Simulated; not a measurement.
# Cl4Zr2Se4, r2SCAN: a self-consistent calculation at fixed positions

Program: an electronic-structure code (development build), plane waves with its own PAW datasets. The cell is a known structure type with other elements put in, then strained and with its atoms displaced. It was generated, and needn't be a real material.

## Input

Lengths are in Å, energies in eV and positions fractional. Keys for the starting density, mixing and convergence are left out.

```yaml
crystal:
  lattice:
    - [6.380695, 0.018781, 0.01352]
    - [3.173758, -5.636212, 0.035644]
    - [2.430991, 0.039727, -6.323723]
  atoms:
    - { symbol: Cl, position: [0.393482, 0.609651, 0.252754] }
    - { symbol: Cl, position: [0.987395, 0.574257, 0.775428] }
    - { symbol: Cl, position: [0.571601, 0.412733, 0.741567] }
    - { symbol: Cl, position: [0.010621, 0.408715, 0.241983] }
    - { symbol: Zr, position: [0.119755, 0.741254, 0.001007] }
    - { symbol: Zr, position: [0.868635, 0.265621, 0.999477] }
    - { symbol: Se, position: [0.854346, 0.006685, 0.319944] }
    - { symbol: Se, position: [0.154987, 0.005169, 0.654761] }
    - { symbol: Se, position: [0.65209, 0.994296, 0.168579] }
    - { symbol: Se, position: [0.359512, 0.999346, 0.829421] }
kpoints:
  mp_grid: { grid: [4, 3, 3], shift: [0.0, 0.5, 0.5] }
magnetization:
  spin_polarized: false
scf:
  occupations: { method: fermi_dirac }
  lower_state_search: "off"
hamiltonian:
  pseudopotentials: { kind: paw }
  xc: r2scan
basis:
  ecutwfc: 500
```

## Result

- Free energy: -34647.3843 eV per cell, -3464.7384 eV per atom (its zero depends on the PAW datasets)
- Energy extrapolated to zero smearing: -34647.3482 eV per cell
- Valence electrons: 116
- k-points at the start of the run: 19
- Spin: not polarised

Electrons near each atom are the smooth valence density's integral over a sphere (radii in Å: Cl 1.28, Zr 1.40, Se 1.40). The spheres may overlap, only waves up to 11 Å⁻¹ are summed, and the values aren't ionic charges.

| Atom | Electrons |
|---|---|
| Cl 1 | 6.25 |
| Cl 2 | 6.30 |
| Cl 3 | 6.23 |
| Cl 4 | 6.27 |
| Zr 5 | 10.20 |
| Zr 6 | 10.16 |
| Se 7 | 15.85 |
| Se 8 | 15.53 |
| Se 9 | 15.80 |
| Se 10 | 15.54 |

Long-wave Fourier components of the smooth valence density, as its integral over the cell times exp(-iG·r), in electrons:

| h k l | d, Å | Re | Im |
|---|---|---|---|
| 0 0 1 | 6.329 | 20.2 | -1.13 |
| 0 1 0 | 5.645 | 35.4 | -0.34 |
| 1 0 0 | 5.275 | 14.0 | -0.40 |
| 1 1 0 | 5.267 | 12.2 | -0.81 |
| 1 0 1 | 4.897 | 29.4 | -0.08 |
| 1 1 1 | 4.857 | 26.3 | 0.13 |
| 0 1 -1 | 4.234 | -3.00 | 2.59 |
| 0 1 1 | 4.191 | -0.67 | -0.49 |
| 1 1 -1 | 3.543 | -35.0 | 4.48 |
| 1 0 -1 | 3.533 | -31.0 | 4.50 |
| 1 0 2 | 3.204 | 8.29 | -1.47 |
| 1 -1 0 | 3.185 | -12.9 | 1.16 |
| 1 1 2 | 3.184 | 6.91 | -2.95 |
| 1 2 0 | 3.180 | -12.3 | -0.63 |

This state isn't known to be the ground state.
